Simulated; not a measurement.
# Nb2S2C, a composed functional: a self-consistent calculation at fixed positions

Program: an electronic-structure code (development build), plane waves with its own PAW datasets. The cell is disordered. It was generated, and needn't be a real material.

## Input

Lengths are in Å, energies in eV and positions fractional. Keys for the starting density, mixing and convergence are left out.

```yaml
crystal:
  lattice:
    - [4.440863, 0.272927, 0.225902]
    - [-0.12292, 3.922279, 0.093239]
    - [-0.096741, -0.403999, 4.947135]
  atoms:
    - { symbol: Nb, position: [0.750786, 0.110228, 0.497555] }
    - { symbol: Nb, position: [0.565988, 0.731268, 0.989101] }
    - { symbol: S, position: [0.084442, 0.402522, 0.865059] }
    - { symbol: S, position: [0.33715, 0.623854, 0.494592] }
    - { symbol: C, position: [0.254809, 0.154419, 0.278417] }
kpoints:
  mp_grid: { grid: [4, 5, 4], shift: [0.5, 0.0, 0.0] }
magnetization:
  spin_polarized: false
scf:
  occupations: { method: fermi_dirac }
  lower_state_search: "off"
hamiltonian:
  pseudopotentials: { kind: paw }
  xc:
    exchange: { pbe: { weight: 1.0, kappa: 0.833, mu: 0.11 } }
    correlation: pbe
basis:
  ecutwfc: 420
```

## Result

- Free energy: -10957.2233 eV per cell, -2191.4447 eV per atom (its zero depends on the PAW datasets)
- Energy extrapolated to zero smearing: -10957.1561 eV per cell
- Valence electrons: 42
- k-points at the start of the run: 40
- Spin: not polarised

Electrons near each atom are the smooth valence density's integral over a sphere (radii in Å: Nb 1.40, S 1.32, C 1.06). The spheres may overlap, only waves up to 11 Å⁻¹ are summed, and the values aren't ionic charges.

| Atom | Electrons |
|---|---|
| Nb 1 | 11.13 |
| Nb 2 | 11.12 |
| S 3 | 5.31 |
| S 4 | 5.42 |
| C 5 | 3.38 |

Long-wave Fourier components of the smooth valence density, as its integral over the cell times exp(-iG·r), in electrons:

| h k l | d, Å | Re | Im |
|---|---|---|---|
| 0 0 1 | 4.955 | -2.02 | 0.47 |
| 1 0 0 | 4.451 | -7.20 | 4.57 |
| 0 1 0 | 3.917 | 1.77 | 1.14 |
| 1 0 1 | 3.358 | -5.08 | -0.93 |
| 1 0 -1 | 3.266 | -1.98 | -3.95 |
| 0 1 -1 | 3.163 | -4.92 | 12.1 |
| 0 1 1 | 2.990 | -6.91 | 5.59 |
| 1 1 0 | 2.989 | 0.32 | -2.12 |
| 1 -1 0 | 2.894 | -0.68 | 13.7 |
| 1 1 -1 | 2.589 | -7.56 | -9.86 |
| 1 -1 1 | 2.568 | 3.43 | -1.79 |
| 1 1 1 | 2.531 | -8.08 | -9.69 |
| 0 0 2 | 2.477 | 10.1 | 3.27 |
| 1 -1 -1 | 2.435 | 7.78 | 1.51 |

This state isn't known to be the ground state.
